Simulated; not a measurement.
# Br2Ir2Pd, PBE: a self-consistent calculation at fixed positions

Program: an electronic-structure code (development build), plane waves with its own PAW datasets. The cell is a known structure type with other elements put in, at an estimated volume. It was generated, and needn't be a real material.

## Input

Lengths are in Å, energies in eV and positions fractional. Keys for the starting density, mixing and convergence are left out.

```yaml
crystal:
  lattice:
    - [0.0, 3.97185652, 0.0]
    - [3.97185652, 0.0, 0.0]
    - [1.98592826, 1.98592826, -6.32718959]
  atoms:
    - { symbol: Br, position: [0.3523, 0.3523, 0.2954] }
    - { symbol: Br, position: [0.6477, 0.6477, 0.7046] }
    - { symbol: Ir, position: [0.75, 0.25, 0.5] }
    - { symbol: Ir, position: [0.25, 0.75, 0.5] }
    - { symbol: Pd, position: [0.0, 0.0, 0.0] }
kpoints:
  mp_grid: { grid: [5, 5, 3], shift: [0.5, 0.5, 0.0] }
magnetization:
  spin_polarized: false
scf:
  occupations: { method: cold, width: 0.0372 }
  lower_state_search: "off"
hamiltonian:
  pseudopotentials: { kind: paw }
  xc: pbe
basis:
  ecutwfc: 420
```

## Result

- Free energy: -36401.8292 eV per cell, -7280.3658 eV per atom (its zero depends on the PAW datasets)
- Energy extrapolated to zero smearing: -36401.8284 eV per cell
- Valence electrons: 66
- k-points at the start of the run: 24
- Spin: not polarised

Electrons near each atom are the smooth valence density's integral over a sphere (radii in Å: Br 1.40, Ir 1.40, Pd 1.40). The spheres may overlap, only waves up to 11 Å⁻¹ are summed, and the values aren't ionic charges.

| Atom | Electrons |
|---|---|
| Br 1 | 6.69 |
| Br 2 | 6.69 |
| Ir 3 | 16.39 |
| Ir 4 | 16.39 |
| Pd 5 | 16.94 |

Long-wave Fourier components of the smooth valence density, as its integral over the cell times exp(-iG·r), in electrons:

| h k l | d, Å | Re | Im |
|---|---|---|---|
| 0 0 1 | 6.327 | -16.7 | 0.00 |
| 0 1 0 | 3.790 | 9.02 | 0.00 |
| 0 1 1 | 3.790 | 9.02 | 0.00 |
| 1 0 0 | 3.790 | 9.02 | 0.00 |
| 1 0 1 | 3.790 | 9.02 | 0.00 |
| 0 0 2 | 3.164 | 28.0 | 0.00 |
| 0 1 2 | 2.892 | 16.1 | 0.00 |
| 0 1 -1 | 2.892 | 16.1 | 0.00 |
| 1 0 2 | 2.892 | 16.1 | 0.00 |
| 1 0 -1 | 2.892 | 16.1 | 0.00 |
| 1 1 1 | 2.808 | -2.75 | 0.00 |
| 1 -1 0 | 2.808 | -2.75 | 0.00 |
| 1 1 0 | 2.567 | 25.9 | 0.00 |
| 1 1 2 | 2.567 | 25.9 | 0.00 |

This state isn't known to be the ground state.
